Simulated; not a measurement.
# NH3, a composed functional: a self-consistent calculation at fixed positions

Program: an electronic-structure code (development build), plane waves with its own PAW datasets. The system is an isolated atom, molecule or cluster in a periodic box.

## Input

Lengths are in Å, energies in eV and positions fractional. Keys for the starting density, mixing and convergence are left out.

```yaml
crystal:
  lattice:
    - [11.72766, 0.0, 0.0]
    - [0.0, 12.406435, 0.0]
    - [0.0, 0.0, 12.638231]
  atoms:
    - { symbol: "N", position: [0.468608931, 0.497675492, 0.508659568] }
    - { symbol: H, position: [0.479608512, 0.534871298, 0.434846161] }
    - { symbol: H, position: [0.531391069, 0.442970611, 0.516996031] }
    - { symbol: H, position: [0.483943427, 0.557029389, 0.565153839] }
kpoints:
  mp_grid: { grid: [1, 1, 1], shift: [0.0, 0.0, 0.0] }
magnetization:
  spin_polarized: false
scf:
  occupations: { method: fixed }
  lower_state_search: "off"
hamiltonian:
  pseudopotentials: { kind: paw }
  xc: { exchange: { rpbe: 0.72, pbe: 0.28 }, correlation: pbe }
basis:
  ecutwfc: 420
```

## Result

- Free energy: -434.0748 eV per cell, -108.5187 eV per atom (its zero depends on the PAW datasets)
- Valence electrons: 8
- k-points at the start of the run: 1
- Spin: not polarised

Electrons near each atom are the smooth valence density's integral over a sphere (radii in Å: N 1.02, H 0.66). The spheres may overlap, only waves up to 11 Å⁻¹ are summed, and the values aren't ionic charges.

| Atom | Electrons |
|---|---|
| N 1 | 5.39 |
| H 2 | 0.91 |
| H 3 | 0.99 |
| H 4 | 0.92 |

Long-wave Fourier components of the smooth valence density, as its integral over the cell times exp(-iG·r), in electrons:

| h k l | d, Å | Re | Im |
|---|---|---|---|
| 0 0 1 | 12.638 | -7.66 | 0.38 |
| 0 1 0 | 12.406 | -7.67 | 0.08 |
| 1 0 0 | 11.728 | -7.59 | -1.12 |
| 0 1 1 | 8.854 | 7.34 | -0.40 |
| 0 1 -1 | 8.854 | 7.36 | 0.31 |
| 1 0 1 | 8.597 | 7.32 | 0.71 |
| 1 0 -1 | 8.597 | 7.23 | 1.43 |
| 1 1 0 | 8.523 | 7.33 | 1.00 |
| 1 -1 0 | 8.523 | 7.24 | 1.17 |
| 1 1 1 | 7.066 | -7.06 | -0.65 |
| 1 1 -1 | 7.066 | -6.99 | -1.33 |
| 1 -1 1 | 7.066 | -6.99 | -0.76 |
| 1 -1 -1 | 7.066 | -6.89 | -1.43 |
| 0 0 2 | 6.319 | 6.74 | -0.70 |

This state isn't known to be the ground state.
